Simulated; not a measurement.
# LuIr2Ge2, PBE: a self-consistent calculation at fixed positions

Program: an electronic-structure code (development build), plane waves with its own PAW datasets. The cell is a known structure type with other elements put in, then strained and with its atoms displaced. It was generated, and needn't be a real material.

## Input

Lengths are in Å, energies in eV and positions fractional. Keys for the starting density, mixing and convergence are left out.

```yaml
crystal:
  lattice:
    - [-0.00115, 4.120064, 0.017283]
    - [4.119487, -0.00115, -0.001714]
    - [2.061305, 2.037914, -5.130431]
  atoms:
    - { symbol: Lu, position: [0.982224, 0.043498, 0.979437] }
    - { symbol: Ir, position: [0.767115, 0.223621, 0.515531], spin: 1, spin_axis: [-0.08264, 0.75296, 0.65286] }
    - { symbol: Ir, position: [0.228222, 0.765721, 0.501506], spin: 1, spin_axis: [-0.07582, 0.93538, -0.34542] }
    - { symbol: Ge, position: [0.365333, 0.3852, 0.250753] }
    - { symbol: Ge, position: [0.622369, 0.627639, 0.770716] }
kpoints:
  mp_grid: { grid: [5, 5, 4], shift: [0.5, 0.5, 0.5] }
magnetization:
  noncollinear: true
  spin_orbit: false
scf:
  occupations: { method: gaussian, width: 0.0542 }
hamiltonian:
  pseudopotentials: { kind: paw }
  xc: pbe
basis:
  ecutwfc: 420
```

## Result

- Free energy: -47195.7383 eV per cell, -9439.1477 eV per atom (its zero depends on the PAW datasets)
- Energy extrapolated to zero smearing: -47195.7369 eV per cell
- Valence electrons: 87
- k-points at the start of the run: 50
- Spin: spinor wavefunctions, with every site's spin moment under 0.01 μB

Electrons near each atom are the smooth valence density's integral over a sphere (radii in Å: Lu 1.40, Ir 1.40, Ge 1.40). The spheres may overlap, only waves up to 11 Å⁻¹ are summed, and the values aren't ionic charges.

| Atom | Electrons |
|---|---|
| Lu 1 | 22.83 |
| Ir 2 | 16.23 |
| Ir 3 | 16.22 |
| Ge 4 | 13.59 |
| Ge 5 | 13.62 |

Long-wave Fourier components of the smooth valence density, as its integral over the cell times exp(-iG·r), in electrons:

| h k l | d, Å | Re | Im |
|---|---|---|---|
| 0 0 1 | 5.138 | -5.25 | 4.18 |
| 1 0 0 | 3.835 | 7.15 | 1.64 |
| 0 1 1 | 3.825 | 1.10 | -1.03 |
| 0 1 0 | 3.823 | 6.08 | -4.50 |
| 1 0 1 | 3.813 | -1.91 | 5.27 |
| 1 -1 0 | 2.914 | 15.8 | 8.22 |
| 1 1 1 | 2.912 | 16.4 | -1.76 |
| 1 0 -1 | 2.645 | 26.5 | 0.91 |
| 0 1 2 | 2.635 | 27.6 | -2.26 |
| 0 1 -1 | 2.633 | 22.9 | -6.16 |
| 1 0 2 | 2.623 | 28.8 | 4.35 |
| 0 0 2 | 2.569 | 14.1 | 4.55 |
| 1 -1 -1 | 2.542 | 31.3 | 4.48 |
| 1 1 0 | 2.539 | 31.6 | -1.68 |

This state isn't known to be the ground state.
